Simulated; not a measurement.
# Ni3Cr3P3, r2SCAN: a self-consistent calculation at fixed positions

Program: an electronic-structure code (development build), plane waves with its own PAW datasets. The cell is a known structure type with other elements put in, at an estimated volume. It was generated, and needn't be a real material.

## Input

Lengths are in Å, energies in eV and positions fractional. Keys for the starting density, mixing and convergence are left out.

```yaml
crystal:
  lattice:
    - [6.02023, 0.0, 0.0]
    - [-3.010115, 5.213675, 0.0]
    - [0.0, 0.0, 3.605034]
  atoms:
    - { symbol: Ni, position: [0.2515, 0.0, 0.0] }
    - { symbol: Ni, position: [0.7485, 0.7485, 0.0] }
    - { symbol: Ni, position: [0.0, 0.2515, 0.0] }
    - { symbol: Cr, position: [0.5729, 0.0, 0.5] }
    - { symbol: Cr, position: [0.4271, 0.4271, 0.5] }
    - { symbol: Cr, position: [0.0, 0.5729, 0.5] }
    - { symbol: P, position: [0.0, 0.0, 0.5] }
    - { symbol: P, position: [0.3333, 0.6667, 0.0] }
    - { symbol: P, position: [0.6667, 0.3333, 0.0] }
kpoints:
  mp_grid: { grid: [4, 4, 5], shift: [0.0, 0.0, 0.0] }
magnetization:
  spin_polarized: false
scf:
  occupations: { method: fermi_dirac }
  lower_state_search: "off"
hamiltonian:
  pseudopotentials: { kind: paw }
  xc: r2scan
basis:
  ecutwfc: 500
```

## Result

- Free energy: -29963.7247 eV per cell, -3329.3027 eV per atom (its zero depends on the PAW datasets)
- Energy extrapolated to zero smearing: -29963.5552 eV per cell
- Valence electrons: 111
- k-points at the start of the run: 21
- Spin: not polarised

Electrons near each atom are the smooth valence density's integral over a sphere (radii in Å: Ni 1.38, Cr 1.40, P 1.39). The spheres may overlap, only waves up to 11 Å⁻¹ are summed, and the values aren't ionic charges.

| Atom | Electrons |
|---|---|
| Ni 1 | 18.16 |
| Ni 2 | 18.16 |
| Ni 3 | 18.16 |
| Cr 4 | 13.35 |
| Cr 5 | 13.35 |
| Cr 6 | 13.35 |
| P 7 | 5.00 |
| P 8 | 5.04 |
| P 9 | 5.04 |

Long-wave Fourier components of the smooth valence density, as the integral over the cell of the density times exp(-iG·r), in electrons:

| h k l | d, Å | Re | Im |
|---|---|---|---|
| 1 0 0 | 5.214 | 6.38 | 0.00 |
| 0 1 0 | 5.214 | 6.38 | 0.00 |
| 1 -1 0 | 5.214 | 6.38 | 0.00 |
| 0 0 1 | 3.605 | 15.3 | 0.00 |
| 1 1 0 | 3.010 | -19.8 | -11.9 |
| 1 -2 0 | 3.010 | -19.8 | -11.9 |
| 2 -1 0 | 3.010 | -19.8 | 11.9 |
| 0 1 1 | 2.965 | 17.3 | 0.00 |
| 0 1 -1 | 2.965 | 17.3 | 0.00 |
| 1 0 1 | 2.965 | 17.3 | 0.00 |
| 1 0 -1 | 2.965 | 17.3 | 0.00 |
| 1 -1 1 | 2.965 | 17.2 | 0.00 |
| 1 -1 -1 | 2.965 | 17.2 | 0.00 |
| 2 0 0 | 2.607 | 6.04 | 0.00 |

This state isn't known to be the ground state. Spin polarisation was switched off, and a magnetic state may lie much lower.
